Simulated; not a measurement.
# La2Se2, r2SCAN: a self-consistent calculation at fixed positions

Program: an electronic-structure code (development build), plane waves with its own PAW datasets. The cell is strained, with displaced atoms. It was generated, and needn't be a real material.

## Input

Lengths are in Å, energies in eV and positions fractional. Keys for the starting density, mixing and convergence are left out.

```yaml
crystal:
  lattice:
    - [-3.015475, 0.001392, 3.023474]
    - [3.008177, 0.000226, 3.016177]
    - [-0.001166, 6.034277, 0.001618]
  atoms:
    - { symbol: La, position: [0.046457, 0.937084, 0.995363] }
    - { symbol: La, position: [0.483638, 0.502769, 0.544214] }
    - { symbol: Se, position: [0.99687, 0.056894, 0.482693] }
    - { symbol: Se, position: [0.54987, 0.47195, 0.007512] }
kpoints:
  mp_grid: { grid: [4, 4, 3], shift: [0.0, 0.5, 0.5] }
magnetization:
  spin_polarized: false
scf:
  occupations: { method: methfessel_paxton, width: 0.0726 }
  lower_state_search: "off"
hamiltonian:
  pseudopotentials: { kind: paw }
  xc: r2scan
basis:
  ecutwfc: 500
```

## Result

- Free energy: -23493.9641 eV per cell, -5873.4910 eV per atom (its zero depends on the PAW datasets)
- Energy extrapolated to zero smearing: -23493.9638 eV per cell
- Valence electrons: 54
- k-points at the start of the run: 24
- Spin: not polarised

Electrons near each atom are the smooth valence density's integral over a sphere (radii in Å: La 1.40, Se 1.40). The spheres may overlap, only waves up to 11 Å⁻¹ are summed, and the values aren't ionic charges.

| Atom | Electrons |
|---|---|
| La 1 | 8.24 |
| La 2 | 8.26 |
| Se 3 | 15.24 |
| Se 4 | 15.28 |

Long-wave Fourier components of the smooth valence density, as the integral over the cell of the density times exp(-iG·r), in electrons:

| h k l | d, Å | Re | Im |
|---|---|---|---|
| 0 0 1 | 6.034 | 0.37 | 0.29 |
| 1 0 0 | 4.270 | 0.41 | 1.82 |
| 0 1 0 | 4.260 | -1.13 | -4.34 |
| 1 0 1 | 3.487 | -13.3 | 0.51 |
| 1 0 -1 | 3.485 | -14.1 | 4.51 |
| 0 1 1 | 3.480 | -14.1 | 2.03 |
| 0 1 -1 | 3.480 | -12.8 | 5.86 |
| 1 1 0 | 3.020 | 29.3 | -4.39 |
| 0 0 2 | 3.017 | 29.1 | -0.55 |
| 1 -1 0 | 3.012 | 26.9 | -3.18 |
| 1 1 1 | 2.701 | 0.14 | 1.49 |
| 1 1 -1 | 2.700 | 1.17 | 2.56 |
| 1 -1 1 | 2.695 | -0.88 | -11.4 |
| 1 -1 -1 | 2.694 | -1.16 | -10.4 |

This state isn't known to be the ground state.
